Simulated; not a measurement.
# Cu8Ba2S6, a composed functional: a self-consistent calculation at fixed positions

Program: an electronic-structure code (development build), plane waves with its own PAW datasets. The cell is strained, with displaced atoms. It was generated, and needn't be a real material.

## Input

Lengths are in Å, energies in eV and positions fractional. Keys for the starting density, mixing and convergence are left out.

```yaml
crystal:
  lattice:
    - [3.887895, -0.01754, 0.031521]
    - [1.973907, -6.984266, 0.219549]
    - [-0.080567, 0.304964, -10.409043]
  atoms:
    - { symbol: Cu, position: [0.061308, 0.841572, 0.483838] }
    - { symbol: Cu, position: [0.888159, 0.21686, 0.956518] }
    - { symbol: Cu, position: [0.877744, 0.224197, 0.536012] }
    - { symbol: Cu, position: [0.159947, 0.774279, 0.034784] }
    - { symbol: Ba, position: [0.236806, 0.497167, 0.737159] }
    - { symbol: Ba, position: [0.717555, 0.46613, 0.238543] }
    - { symbol: S, position: [0.011555, 0.880736, 0.231503] }
    - { symbol: S, position: [0.904981, 0.13906, 0.755052] }
    - { symbol: S, position: [0.680426, 0.669845, 0.555377] }
    - { symbol: S, position: [0.299247, 0.289222, 0.037898] }
    - { symbol: S, position: [0.399215, 0.291161, 0.454351] }
    - { symbol: S, position: [0.643737, 0.700926, 0.96101] }
    - { symbol: Cu, position: [0.528574, 0.016534, 0.607399] }
    - { symbol: Cu, position: [0.505937, 0.026549, 0.135565] }
    - { symbol: Cu, position: [0.498924, 0.967912, 0.393147] }
    - { symbol: Cu, position: [0.484753, 0.027612, 0.868473] }
kpoints:
  mp_grid: { grid: [5, 3, 2], shift: [0.0, 0.5, 0.5] }
magnetization:
  spin_polarized: false
scf:
  occupations: { method: fermi_dirac }
  lower_state_search: "off"
hamiltonian:
  pseudopotentials: { kind: paw }
  xc: { exchange: slater, correlation: lda }
basis:
  ecutwfc: 420
```

## Result

- Free energy: -69230.6879 eV per cell, -4326.9180 eV per atom (its zero depends on the PAW datasets)
- Energy extrapolated to zero smearing: -69230.6808 eV per cell
- Valence electrons: 208
- k-points at the start of the run: 15
- Spin: not polarised

Electrons near each atom are the smooth valence density's integral over a sphere (radii in Å: Cu 1.40, Ba 1.40, S 1.32). The spheres may overlap, only waves up to 11 Å⁻¹ are summed, and the values aren't ionic charges.

| Atom | Electrons |
|---|---|
| Cu 1 | 18.71 |
| Cu 2 | 19.32 |
| Cu 3 | 19.10 |
| Cu 4 | 19.20 |
| Ba 5 | 7.42 |
| Ba 6 | 7.35 |
| S 7 | 5.44 |
| S 8 | 5.55 |
| S 9 | 5.35 |
| S 10 | 5.81 |
| S 11 | 5.67 |
| S 12 | 5.63 |
| Cu 13 | 18.79 |
| Cu 14 | 18.79 |
| Cu 15 | 18.78 |
| Cu 16 | 18.64 |

Long-wave Fourier components of the smooth valence density, as its integral over the cell times exp(-iG·r), in electrons:

| h k l | d, Å | Re | Im |
|---|---|---|---|
| 0 0 1 | 10.395 | -3.78 | 3.40 |
| 0 1 0 | 6.966 | 74.7 | -9.55 |
| 0 1 -1 | 5.950 | -26.5 | -0.89 |
| 0 1 1 | 5.637 | 8.82 | -3.25 |
| 0 0 2 | 5.197 | 60.0 | -5.53 |
| 0 1 -2 | 4.287 | 19.2 | -0.99 |
| 0 1 2 | 4.054 | 22.7 | 4.67 |
| 1 1 0 | 3.752 | -10.1 | 2.89 |
| 1 0 0 | 3.737 | -18.2 | 5.92 |
| 1 1 -1 | 3.564 | 1.83 | -3.01 |
| 1 0 1 | 3.517 | -6.24 | -7.81 |
| 1 0 -1 | 3.515 | 4.23 | -14.9 |
| 1 1 1 | 3.495 | 4.10 | -2.57 |
| 0 2 0 | 3.483 | 6.49 | 0.62 |

This state isn't known to be the ground state.
